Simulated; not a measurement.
# Pd8Cl16, a composed functional +U: a self-consistent calculation at fixed positions

Program: an electronic-structure code (development build), plane waves with its own PAW datasets. The cell is a slab in vacuum. It was generated, and needn't be a real material.

## Input

Lengths are in Å, energies in eV and positions fractional. Keys for the starting density, mixing and convergence are left out.

```yaml
crystal:
  lattice:
    - [3.803728, 0.0, 0.0]
    - [-0.001142, 3.432681, 0.0]
    - [0.0, 0.0, 58.26181523]
  atoms:
    - { symbol: Pd, position: [0.985249, 0.486284, 0.1672868], spin: 1.0 }
    - { symbol: Pd, position: [0.987107, 0.337963, 0.35448947], spin: 1.0 }
    - { symbol: Pd, position: [0.009811, 0.208211, 0.54735813], spin: 1.0 }
    - { symbol: Pd, position: [0.989937, 0.18036, 0.73576425], spin: 1.0 }
    - { symbol: Pd, position: [0.523527, 0.975642, 0.26035704], spin: 1.0 }
    - { symbol: Pd, position: [0.50121, 0.763019, 0.45193845], spin: 1.0 }
    - { symbol: Pd, position: [0.47229, 0.696198, 0.63933981], spin: 1.0 }
    - { symbol: Pd, position: [0.455604, 0.618145, 0.82951908], spin: 1.0 }
    - { symbol: Cl, position: [0.170505, 0.967886, 0.19464212] }
    - { symbol: Cl, position: [0.182852, 0.844164, 0.38263767] }
    - { symbol: Cl, position: [0.155368, 0.731109, 0.57212576] }
    - { symbol: Cl, position: [0.210954, 0.637316, 0.7622297] }
    - { symbol: Cl, position: [0.363521, 0.415955, 0.28466702] }
    - { symbol: Cl, position: [0.243468, 0.207521, 0.47220587] }
    - { symbol: Cl, position: [0.340038, 0.158465, 0.66566589] }
    - { symbol: Cl, position: [0.327621, 0.061064, 0.85410685] }
    - { symbol: Cl, position: [0.714103, 0.384324, 0.23742566] }
    - { symbol: Cl, position: [0.682406, 0.351567, 0.42519992] }
    - { symbol: Cl, position: [0.673801, 0.118852, 0.61340452] }
    - { symbol: Cl, position: [0.706822, 0.104545, 0.80784764] }
    - { symbol: Cl, position: [0.815589, 0.999229, 0.14589316] }
    - { symbol: Cl, position: [0.787878, 0.87251, 0.33418627] }
    - { symbol: Cl, position: [0.794627, 0.69951, 0.52144356] }
    - { symbol: Cl, position: [0.789345, 0.727911, 0.70843812] }
kpoints:
  mp_grid: { grid: [5, 5, 1], shift: [0.5, 0.0, 0.0] }
magnetization:
  spin_polarized: true
scf:
  occupations: { method: fermi_dirac, width: 0.0492 }
hamiltonian:
  pseudopotentials: { kind: paw }
  xc:
    exchange: { pbe: { weight: 1.0, kappa: 0.849, mu: 0.2377 } }
    correlation: { pbe: { weight: 1.0, beta: 0.0661 } }
  hubbard:
    projectors: all-electron-ortho-atomic
    sites: [{ species: Pd, l: d, u_eff: 3.79 }]
efield:
  axis: 3
  dipole_correction: true
basis:
  ecutwfc: 420
```

## Result

- Free energy: -73240.8104 eV per cell, -3051.7004 eV per atom (its zero depends on the PAW datasets)
- Energy extrapolated to zero smearing: -73240.8102 eV per cell
- Valence electrons: 256
- k-points at the start of the run: 13
- Spin: collinear, with every site's spin moment under 0.01 μB

Electrons near each atom are the smooth valence density's integral over a sphere (radii in Å: Pd 1.40, Cl 1.28). The spheres may overlap, only waves up to 11 Å⁻¹ are summed, and the values aren't ionic charges.

| Atom | Electrons |
|---|---|
| Pd 1 | 17.41 |
| Pd 2 | 17.39 |
| Pd 3 | 17.27 |
| Pd 4 | 17.08 |
| Pd 5 | 17.62 |
| Pd 6 | 17.40 |
| Pd 7 | 17.28 |
| Pd 8 | 17.46 |
| Cl 9 | 6.16 |
| Cl 10 | 6.13 |
| Cl 11 | 6.26 |
| Cl 12 | 6.14 |
| Cl 13 | 6.31 |
| Cl 14 | 6.30 |
| Cl 15 | 6.22 |
| Cl 16 | 6.32 |
| Cl 17 | 6.39 |
| Cl 18 | 6.23 |
| Cl 19 | 6.22 |
| Cl 20 | 6.24 |
| Cl 21 | 6.37 |
| Cl 22 | 6.38 |
| Cl 23 | 6.16 |
| Cl 24 | 6.14 |

Long-wave Fourier components of the smooth valence density, as its integral over the cell times exp(-iG·r), in electrons:

| h k l | d, Å | Re | Im |
|---|---|---|---|
| 0 0 1 | 58.262 | -74.8 | -0.99 |
| 0 0 2 | 29.131 | -56.0 | -1.09 |
| 0 0 3 | 19.421 | -29.8 | 1.30 |
| 0 0 4 | 14.566 | -3.30 | -0.58 |
| 0 0 5 | 11.652 | 21.0 | -0.75 |
| 0 0 6 | 9.710 | 23.4 | 1.48 |
| 0 0 7 | 8.323 | 21.0 | -0.01 |
| 0 0 8 | 7.283 | 2.82 | 4.95 |
| 0 0 9 | 6.473 | -19.8 | -6.36 |
| 0 0 10 | 5.826 | -94.1 | -8.35 |
| 0 0 11 | 5.296 | 89.5 | 12.5 |
| 0 0 12 | 4.855 | 12.3 | 0.44 |
| 0 0 13 | 4.482 | -5.01 | -3.58 |
| 0 0 14 | 4.162 | -13.8 | 3.69 |

This state isn't known to be the ground state.
